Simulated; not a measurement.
# Ca4Br6Ta2H2, r2SCAN: a self-consistent calculation at fixed positions

Program: an electronic-structure code (development build), plane waves with its own PAW datasets. The cell is a known structure type with other elements put in, then strained and with its atoms displaced. It was generated, and needn't be a real material.

## Input

Lengths are in Å, energies in eV and positions fractional. Keys for the starting density, mixing and convergence are left out.

```yaml
crystal:
  lattice:
    - [8.18053, 0.064949, -0.165515]
    - [0.064949, 8.461873, 0.036579]
    - [-0.091005, 0.020112, 4.487118]
  atoms:
    - { symbol: Ca, position: [0.180217, 0.674396, 0.497464] }
    - { symbol: Ca, position: [0.335171, 0.191855, 0.490954] }
    - { symbol: Ca, position: [0.815709, 0.332748, 0.507585] }
    - { symbol: Ca, position: [0.683082, 0.814751, 0.509836] }
    - { symbol: Br, position: [0.611066, 0.153502, 0.007674] }
    - { symbol: Br, position: [0.85714, 0.665166, 0.022732] }
    - { symbol: Br, position: [0.36898, 0.849293, 0.011236] }
    - { symbol: Br, position: [0.135345, 0.36736, 0.990102] }
    - { symbol: Br, position: [0.995931, 0.497395, 0.985996] }
    - { symbol: Br, position: [0.500437, 0.991463, 0.02548] }
    - { symbol: Ta, position: [0.984661, 0.007364, 0.978852] }
    - { symbol: Ta, position: [0.483513, 0.49693, 0.975869] }
    - { symbol: H, position: [0.991311, 0.987201, 0.534312] }
    - { symbol: H, position: [0.508333, 0.498647, 0.534024] }
kpoints:
  mp_grid: { grid: [3, 2, 4], shift: [0.5, 0.5, 0.5] }
magnetization:
  spin_polarized: false
scf:
  occupations: { method: gaussian, width: 0.0119 }
  lower_state_search: "off"
hamiltonian:
  pseudopotentials: { kind: paw }
  xc: r2scan
basis:
  ecutwfc: 500
```

## Result

- Free energy: -43906.9941 eV per cell, -3136.2139 eV per atom (its zero depends on the PAW datasets)
- Energy extrapolated to zero smearing: -43906.9934 eV per cell
- Valence electrons: 110
- k-points at the start of the run: 12
- Spin: not polarised

Electrons near each atom are the smooth valence density's integral over a sphere (radii in Å: Ca 1.40, Br 1.40, Ta 1.40, H 0.66). The spheres may overlap, only waves up to 11 Å⁻¹ are summed, and the values aren't ionic charges.

| Atom | Electrons |
|---|---|
| Ca 1 | 8.40 |
| Ca 2 | 8.41 |
| Ca 3 | 8.39 |
| Ca 4 | 8.43 |
| Br 5 | 7.36 |
| Br 6 | 7.02 |
| Br 7 | 7.42 |
| Br 8 | 7.57 |
| Br 9 | 8.63 |
| Br 10 | 8.88 |
| Ta 11 | 10.82 |
| Ta 12 | 10.89 |
| H 13 | 0.60 |
| H 14 | 0.60 |

Long-wave Fourier components of the smooth valence density, as its integral over the cell times exp(-iG·r), in electrons:

| h k l | d, Å | Re | Im |
|---|---|---|---|
| 0 1 0 | 8.461 | -2.01 | 0.26 |
| 1 0 0 | 8.175 | -1.80 | 0.41 |
| 1 1 0 | 5.926 | -3.34 | 3.58 |
| 1 -1 0 | 5.833 | -1.50 | 1.23 |
| 0 0 1 | 4.484 | 15.2 | 2.14 |
| 0 2 0 | 4.230 | 5.04 | 1.57 |
| 2 0 0 | 4.087 | 8.93 | 4.42 |
| 1 0 -1 | 4.001 | 0.56 | -1.81 |
| 0 1 1 | 3.977 | 1.74 | -1.50 |
| 0 1 -1 | 3.947 | 0.74 | 1.36 |
| 1 0 1 | 3.866 | -0.53 | 0.40 |
| 1 2 0 | 3.782 | -5.75 | -0.85 |
| 1 -2 0 | 3.733 | 9.28 | -0.23 |
| 2 1 0 | 3.704 | 8.54 | -1.91 |

This state isn't known to be the ground state.
